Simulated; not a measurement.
# Pd4Cl4Be, r2SCAN: a self-consistent calculation at fixed positions

Program: an electronic-structure code (development build), plane waves with its own PAW datasets. The cell is a crystal's, with a point defect. It was generated, and needn't be a real material.

## Input

Lengths are in Å, energies in eV and positions fractional. Keys for the starting density, mixing and convergence are left out.

```yaml
crystal:
  lattice:
    - [-2.711438, 2.591901, 5.31962]
    - [2.715608, -2.681888, 5.366699]
    - [2.691851, 2.615222, -0.021454]
  atoms:
    - { symbol: Pd, position: [0.008263, 0.000763, 0.973812] }
    - { symbol: Pd, position: [0.002125, 0.498719, 0.530426] }
    - { symbol: Pd, position: [0.512887, 0.003691, 0.484047] }
    - { symbol: Pd, position: [0.504265, 0.489522, 0.0065] }
    - { symbol: Cl, position: [0.244328, 0.245207, 0.009737] }
    - { symbol: Cl, position: [0.248916, 0.762499, 0.495225] }
    - { symbol: Cl, position: [0.757764, 0.242349, 0.489005] }
    - { symbol: Cl, position: [0.751891, 0.747529, 0.00604] }
    - { symbol: Be, position: [0.157042, 0.535777, 0.995901] }
kpoints:
  mp_grid: { grid: [3, 3, 5], shift: [0.0, 0.5, 0.0] }
magnetization:
  spin_polarized: false
scf:
  occupations: { method: fermi_dirac }
  lower_state_search: "off"
hamiltonian:
  pseudopotentials: { kind: paw }
  xc: r2scan
basis:
  ecutwfc: 500
```

## Result

- Free energy: -32370.7196 eV per cell, -3596.7466 eV per atom (its zero depends on the PAW datasets)
- Energy extrapolated to zero smearing: -32370.6239 eV per cell
- Valence electrons: 102
- k-points at the start of the run: 23
- Spin: not polarised

Electrons near each atom are the smooth valence density's integral over a sphere (radii in Å: Pd 1.40, Cl 1.28, Be 1.31). The spheres may overlap, only waves up to 11 Å⁻¹ are summed, and the values aren't ionic charges.

| Atom | Electrons |
|---|---|
| Pd 1 | 17.14 |
| Pd 2 | 17.39 |
| Pd 3 | 17.10 |
| Pd 4 | 17.20 |
| Cl 5 | 6.44 |
| Cl 6 | 6.24 |
| Cl 7 | 6.27 |
| Cl 8 | 6.26 |
| Be 9 | 2.97 |

Long-wave Fourier components of the smooth valence density, as its integral over the cell times exp(-iG·r), in electrons:

| h k l | d, Å | Re | Im |
|---|---|---|---|
| 0 1 0 | 6.211 | -0.54 | -1.33 |
| 1 0 0 | 6.137 | 1.40 | -0.49 |
| 1 1 0 | 5.343 | -0.40 | 1.90 |
| 1 -1 0 | 3.782 | -0.60 | -0.16 |
| 0 0 1 | 3.751 | 0.93 | 2.05 |
| 1 0 -1 | 3.244 | -0.08 | -7.84 |
| 1 2 0 | 3.238 | 0.77 | -1.25 |
| 0 1 1 | 3.235 | -1.65 | -1.48 |
| 2 1 0 | 3.207 | -0.38 | -3.01 |
| 0 1 -1 | 3.187 | -1.07 | 0.80 |
| 1 0 1 | 3.159 | 0.59 | 4.41 |
| 0 2 0 | 3.105 | 34.2 | 0.78 |
| 1 1 -1 | 3.087 | 32.6 | -1.30 |
| 2 0 0 | 3.068 | 32.9 | -4.50 |

This state isn't known to be the ground state.
